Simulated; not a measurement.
# Ge4Te4, PBE: a self-consistent calculation at fixed positions

Program: an electronic-structure code (development build), plane waves with its own PAW datasets. The cell is strained, with displaced atoms. It was generated, and needn't be a real material.

## Input

Lengths are in Å, energies in eV and positions fractional. Keys for the starting density, mixing and convergence are left out.

```yaml
crystal:
  lattice:
    - [7.415461, 0.021939, 0.02996]
    - [0.011685, 3.959498, 0.000529]
    - [0.023166, 0.000768, 5.759631]
  atoms:
    - { symbol: Ge, position: [0.101773, 0.122899, 0.853109] }
    - { symbol: Ge, position: [0.402593, 0.777101, 0.408966] }
    - { symbol: Ge, position: [0.578091, 0.221901, 0.707852] }
    - { symbol: Ge, position: [0.951301, 0.788799, 0.182212] }
    - { symbol: Te, position: [0.197511, 0.347721, 0.420313] }
    - { symbol: Te, position: [0.398082, 0.811698, 0.828873] }
    - { symbol: Te, position: [0.661439, 0.276307, 0.0823] }
    - { symbol: Te, position: [0.787639, 0.82185, 0.694679] }
kpoints:
  mp_grid: { grid: [3, 5, 3], shift: [0.5, 0.0, 0.5] }
magnetization:
  spin_polarized: false
scf:
  occupations: { method: fermi_dirac, width: 0.0183 }
  lower_state_search: "off"
hamiltonian:
  pseudopotentials: { kind: paw }
  xc: pbe
basis:
  ecutwfc: 420
```

## Result

- Free energy: -45089.9809 eV per cell, -5636.2476 eV per atom (its zero depends on the PAW datasets)
- Energy extrapolated to zero smearing: -45089.9804 eV per cell
- Valence electrons: 120
- k-points at the start of the run: 23
- Spin: not polarised

Electrons near each atom are the smooth valence density's integral over a sphere (radii in Å: Ge 1.40, Te 1.40). The spheres may overlap, only waves up to 11 Å⁻¹ are summed, and the values aren't ionic charges.

| Atom | Electrons |
|---|---|
| Ge 1 | 12.96 |
| Ge 2 | 13.33 |
| Ge 3 | 14.11 |
| Ge 4 | 12.69 |
| Te 5 | 14.36 |
| Te 6 | 14.65 |
| Te 7 | 14.36 |
| Te 8 | 14.44 |

Long-wave Fourier components of the smooth valence density, as the integral over the cell of the density times exp(-iG·r), in electrons:

| h k l | d, Å | Re | Im |
|---|---|---|---|
| 1 0 0 | 7.415 | -10.4 | -1.13 |
| 0 0 1 | 5.760 | 0.64 | 15.2 |
| 1 0 1 | 4.566 | 0.65 | 1.15 |
| 1 0 -1 | 4.531 | 11.4 | 25.1 |
| 0 1 0 | 3.959 | 15.2 | 3.15 |
| 2 0 0 | 3.708 | 1.34 | -4.08 |
| 1 1 0 | 3.501 | 2.74 | 4.06 |
| 1 -1 0 | 3.484 | 1.51 | 1.02 |
| 0 1 1 | 3.263 | 11.4 | 9.31 |
| 0 1 -1 | 3.263 | 3.43 | -21.5 |
| 2 0 1 | 3.129 | 14.2 | -9.96 |
| 2 0 -1 | 3.106 | 1.86 | -7.05 |
| 1 1 1 | 2.997 | 23.6 | -4.69 |
| 1 1 -1 | 2.986 | 7.32 | -0.14 |

This state isn't known to be the ground state.
